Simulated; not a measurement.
# Bi3As2, PBE0: a self-consistent calculation at fixed positions

Program: an electronic-structure code (development build), plane waves with its own PAW datasets. The cell is a known structure type with other elements put in, then strained and with its atoms displaced. It was generated, and needn't be a real material.

## Input

Lengths are in Å, energies in eV and positions fractional. Keys for the starting density, mixing and convergence are left out.

```yaml
crystal:
  lattice:
    - [2.441328, 4.380769, -0.101097]
    - [-2.380305, 4.345537, 0.021404]
    - [-0.193576, -0.072707, 7.823159]
  atoms:
    - { symbol: Bi, position: [0.950058, 0.972902, 0.983207] }
    - { symbol: As, position: [0.280128, 0.325936, 0.251878] }
    - { symbol: As, position: [0.674376, 0.699429, 0.77427] }
    - { symbol: Bi, position: [0.34055, 0.312845, 0.641939] }
    - { symbol: Bi, position: [0.70045, 0.631231, 0.36294] }
kpoints:
  mp_grid: { grid: [3, 3, 1], shift: [0, 0, 0] }
magnetization:
  spin_polarized: false
scf:
  occupations: { method: gaussian, width: 0.1428 }
hamiltonian:
  pseudopotentials: { kind: paw }
  xc: pbe0
basis:
  ecutwfc: 420
```

## Result

The hybrid ran on the mesh above. Its free energy and density were then corrected to a 4×4×3 mesh, by adding the change that a PBE run showed between the two meshes.

- Free energy: -46903.7643 eV per cell, -9380.7529 eV per atom (its zero depends on the PAW datasets)
- Valence electrons: 75
- k-points at the start of the run: 5
- Spin: not polarised

Electrons near each atom are the smooth valence density's integral over a sphere (radii in Å: Bi 1.40, As 1.40). The spheres may overlap, only waves up to 11 Å⁻¹ are summed, and the values aren't ionic charges.

| Atom | Electrons |
|---|---|
| Bi 1 | 12.65 |
| As 2 | 13.82 |
| As 3 | 13.82 |
| Bi 4 | 12.71 |
| Bi 5 | 12.72 |

Long-wave Fourier components of the smooth valence density, as its integral over the cell times exp(-iG·r), in electrons:

| h k l | d, Å | Re | Im |
|---|---|---|---|
| 0 0 1 | 7.815 | -1.80 | 1.50 |
| 1 1 0 | 4.362 | -19.9 | 3.30 |
| 1 0 0 | 4.241 | -6.62 | 3.26 |
| 0 1 0 | 4.193 | -10.0 | 0.53 |
| 0 0 2 | 3.907 | -16.5 | 5.95 |
| 1 1 -1 | 3.838 | 12.1 | 2.45 |
| 1 0 -1 | 3.813 | 22.0 | 7.67 |
| 1 1 1 | 3.780 | 16.0 | 4.97 |
| 0 1 1 | 3.749 | 6.84 | 9.14 |
| 1 0 1 | 3.648 | 5.01 | -0.09 |
| 0 1 -1 | 3.642 | 23.9 | -0.42 |
| 1 0 -2 | 2.952 | 31.0 | 2.06 |
| 1 1 -2 | 2.937 | 8.45 | 4.04 |
| 0 1 2 | 2.909 | 0.90 | 0.02 |

This state isn't known to be the ground state.
